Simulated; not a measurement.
# Sm2Ni4Sn4, PBE: a self-consistent calculation at fixed positions

Program: an electronic-structure code (development build), plane waves with its own PAW datasets. The cell matches entry 1539398 of the Crystallography Open Database, at 0.999 times its volume per atom.

## Input

Lengths are in Å, energies in eV and positions fractional. Keys for the starting density, mixing and convergence are left out.

```yaml
crystal:
  lattice:
    - [0.0, 0.0, 10.0874672]
    - [-4.38989777, 4.38989777, 0.0]
    - [2.19494888, 2.19494888, -5.0437336]
  atoms:
    - { symbol: Sm, position: [0.0, 0.0, 0.0], spin: 5.0 }
    - { symbol: Sm, position: [0.5, 0.5, 0.0], spin: -5.0 }
    - { symbol: Ni, position: [0.0, 0.75, 0.5], spin: 2.0 }
    - { symbol: Ni, position: [0.5, 0.25, 0.5], spin: -2.0 }
    - { symbol: Ni, position: [0.0, 0.25, 0.5], spin: 2.0 }
    - { symbol: Ni, position: [0.5, 0.75, 0.5], spin: -2.0 }
    - { symbol: Sn, position: [0.375, 0.0, 0.0] }
    - { symbol: Sn, position: [0.875, 0.5, 0.0] }
    - { symbol: Sn, position: [0.125, 0.5, 0.0] }
    - { symbol: Sn, position: [0.625, 0.0, 0.0] }
kpoints:
  mp_grid: { grid: [4, 3, 6], shift: [0.5, 0.5, 0.5] }
magnetization:
  spin_polarized: true
scf:
  occupations: { method: fermi_dirac }
hamiltonian:
  pseudopotentials: { kind: paw }
  xc: pbe
basis:
  ecutwfc: 420
```

## Result

- Free energy: -63948.2040 eV per cell, -6394.8204 eV per atom (its zero depends on the PAW datasets)
- Energy extrapolated to zero smearing: -63947.8623 eV per cell
- Valence electrons: 160
- k-points at the start of the run: 36 (the crystal's symmetry wasn't imposed)
- Spin: collinear
- Total spin moment of the cell: about 0.0 μB

Electrons near each atom are the smooth valence density's integral over a sphere (radii in Å: Sm 1.40, Ni 1.38, Sn 1.40). The spheres may overlap, only waves up to 11 Å⁻¹ are summed, and the values aren't ionic charges. The spin moments are the program's own, from other spheres that don't overlap.

| Atom | Electrons | Spin moment, μB |
|---|---|---|
| Sm 1 | 13.70 | 5.59 |
| Sm 2 | 13.70 | -5.60 |
| Ni 3 | 17.74 | 0.00 |
| Ni 4 | 17.74 | 0.00 |
| Ni 5 | 17.74 | 0.00 |
| Ni 6 | 17.74 | 0.00 |
| Sn 7 | 12.63 | 0.00 |
| Sn 8 | 12.63 | 0.00 |
| Sn 9 | 12.63 | 0.00 |
| Sn 10 | 12.63 | 0.00 |

Long-wave Fourier components of the smooth valence density, as its integral over the cell times exp(-iG·r), in electrons:

| h k l | d, Å | Re | Im |
|---|---|---|---|
| 2 0 -1 | 5.044 | -39.9 | 0.00 |
| 1 1 0 | 4.025 | -6.53 | 0.00 |
| 1 1 -1 | 4.025 | -6.54 | 0.00 |
| 1 -1 0 | 4.025 | -6.53 | 0.00 |
| 1 -1 -1 | 4.025 | -6.54 | 0.00 |
| 0 2 0 | 3.104 | -3.94 | 0.00 |
| 0 0 1 | 3.104 | -3.96 | 0.00 |
| 3 1 -1 | 2.669 | 36.1 | 0.00 |
| 3 -1 -1 | 2.669 | 36.1 | 0.00 |
| 3 1 -2 | 2.669 | 36.1 | 0.00 |
| 3 -1 -2 | 2.669 | 36.1 | 0.00 |
| 2 2 -1 | 2.644 | 66.2 | 0.00 |
| 2 -2 -1 | 2.644 | 66.2 | 0.00 |
| 2 0 0 | 2.644 | 66.2 | 0.00 |

This state isn't known to be the ground state. An open f shell has many self-consistent states, and a run often ends in a higher one.
